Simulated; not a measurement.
# CuS2Ca2Cl2, PBE +U: a self-consistent calculation at fixed positions

Program: an electronic-structure code (development build), plane waves with its own PAW datasets. The cell is disordered. It was generated, and needn't be a real material.

## Input

Lengths are in Å, energies in eV and positions fractional. Keys for the starting density, mixing and convergence are left out.

```yaml
crystal:
  lattice:
    - [5.051746, -0.297613, -0.567153]
    - [0.615531, 5.013543, 0.294837]
    - [-0.680102, -1.259731, 5.725579]
  atoms:
    - { symbol: Cu, position: [0.565045, 0.782286, 0.230749], spin: 1, spin_axis: [-0.11524, -0.21345, 0.97013] }
    - { symbol: S, position: [0.83155, 0.417248, 0.455189] }
    - { symbol: S, position: [0.044851, 0.977856, 0.382434] }
    - { symbol: Ca, position: [0.00873, 0.591613, 0.955079] }
    - { symbol: Ca, position: [0.499122, 0.162538, 0.760638] }
    - { symbol: Cl, position: [0.340793, 0.628202, 0.540209] }
    - { symbol: Cl, position: [0.396947, 0.274255, 0.229054] }
kpoints:
  mp_grid: { grid: [4, 4, 3], shift: [0.5, 0.0, 0.0] }
magnetization:
  noncollinear: true
  spin_orbit: false
scf:
  occupations: { method: gaussian, width: 0.1758 }
hamiltonian:
  pseudopotentials: { kind: paw }
  xc: pbe
  hubbard:
    projectors: all-electron-ortho-atomic
    sites: [{ species: Cu, l: d, u_eff: 3.72 }]
basis:
  ecutwfc: 420
```

## Result

- Free energy: -14222.5599 eV per cell, -2031.7943 eV per atom (its zero depends on the PAW datasets)
- Energy extrapolated to zero smearing: -14222.5314 eV per cell
- Valence electrons: 65
- k-points at the start of the run: 48
- Spin: spinor wavefunctions, with every site's spin moment under 0.01 μB

Electrons near each atom are the smooth valence density's integral over a sphere (radii in Å: Cu 1.40, S 1.32, Ca 1.40, Cl 1.28). The spheres may overlap, only waves up to 11 Å⁻¹ are summed, and the values aren't ionic charges.

| Atom | Electrons |
|---|---|
| Cu 1 | 18.31 |
| S 2 | 5.28 |
| S 3 | 5.25 |
| Ca 4 | 8.42 |
| Ca 5 | 8.38 |
| Cl 6 | 6.34 |
| Cl 7 | 6.34 |

Eigenvalues of the Hubbard occupation matrices (spin and orbital together):

- Cu 1 3d: 0.98 0.98 0.99 0.99 0.99 0.99 0.99 0.99 0.99 0.99

Long-wave Fourier components of the smooth valence density, as its integral over the cell times exp(-iG·r), in electrons:

| h k l | d, Å | Re | Im |
|---|---|---|---|
| 0 0 1 | 5.695 | -2.61 | -16.0 |
| 0 1 0 | 4.986 | -3.06 | 11.4 |
| 1 0 0 | 4.978 | -16.5 | 1.07 |
| 1 0 -1 | 4.195 | -3.31 | -8.53 |
| 0 1 -1 | 4.092 | -16.3 | 5.79 |
| 1 1 0 | 3.561 | -12.0 | -3.04 |
| 1 -1 0 | 3.485 | -3.20 | 4.78 |
| 0 1 1 | 3.484 | 13.0 | -0.34 |
| 1 1 -1 | 3.451 | 3.79 | 0.43 |
| 1 0 1 | 3.419 | 6.41 | 11.1 |
| 1 -1 -1 | 3.013 | -18.3 | 8.28 |
| 1 -1 1 | 2.934 | 12.4 | -13.5 |
| 0 0 2 | 2.848 | -12.6 | 0.79 |
| 1 0 -2 | 2.722 | 24.4 | -13.6 |

This state isn't known to be the ground state.
